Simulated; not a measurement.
# YN2Ir2, r2SCAN: a self-consistent calculation at fixed positions

Program: an electronic-structure code (development build), plane waves with its own PAW datasets. The cell is a known structure type with other elements put in, at an estimated volume. It was generated, and needn't be a real material.

## Input

Lengths are in Å, energies in eV and positions fractional. Keys for the starting density, mixing and convergence are left out.

```yaml
crystal:
  lattice:
    - [0.0, 3.854012, 0.0]
    - [3.854012, 0.0, 0.0]
    - [1.927006, 1.927006, -4.742222]
  atoms:
    - { symbol: "Y", position: [0.0, 0.0, 0.0] }
    - { symbol: "N", position: [0.375, 0.375, 0.25] }
    - { symbol: "N", position: [0.625, 0.625, 0.75] }
    - { symbol: Ir, position: [0.75, 0.25, 0.5] }
    - { symbol: Ir, position: [0.25, 0.75, 0.5] }
kpoints:
  mp_grid: { grid: [5, 5, 4], shift: [0.0, 0.0, 0.0] }
magnetization:
  spin_polarized: false
scf:
  occupations: { method: fermi_dirac }
  lower_state_search: "off"
hamiltonian:
  pseudopotentials: { kind: paw }
  xc: r2scan
basis:
  ecutwfc: 500
```

## Result

- Free energy: -28524.1037 eV per cell, -5704.8207 eV per atom (its zero depends on the PAW datasets)
- Energy extrapolated to zero smearing: -28524.0368 eV per cell
- Valence electrons: 55
- k-points at the start of the run: 33
- Spin: not polarised

Electrons near each atom are the smooth valence density's integral over a sphere (radii in Å: Y 1.40, N 1.02, Ir 1.40). The spheres may overlap, only waves up to 11 Å⁻¹ are summed, and the values aren't ionic charges.

| Atom | Electrons |
|---|---|
| Y 1 | 8.85 |
| N 2 | 4.61 |
| N 3 | 4.61 |
| Ir 4 | 16.14 |
| Ir 5 | 16.14 |

Long-wave Fourier components of the smooth valence density, as its integral over the cell times exp(-iG·r), in electrons:

| h k l | d, Å | Re | Im |
|---|---|---|---|
| 0 0 1 | 4.742 | -19.3 | 0.00 |
| 0 1 0 | 3.571 | 0.96 | 0.00 |
| 0 1 1 | 3.571 | 0.96 | 0.00 |
| 1 0 0 | 3.571 | 0.96 | 0.00 |
| 1 0 1 | 3.571 | 0.96 | 0.00 |
| 1 1 1 | 2.725 | -7.23 | 0.00 |
| 1 -1 0 | 2.725 | -7.23 | 0.00 |
| 0 1 2 | 2.444 | 7.56 | 0.00 |
| 0 1 -1 | 2.444 | 7.56 | 0.00 |
| 1 0 2 | 2.444 | 7.56 | 0.00 |
| 1 0 -1 | 2.444 | 7.56 | 0.00 |
| 0 0 2 | 2.371 | 13.4 | 0.00 |
| 1 1 0 | 2.363 | 18.9 | 0.00 |
| 1 1 2 | 2.363 | 18.9 | 0.00 |

This state isn't known to be the ground state.
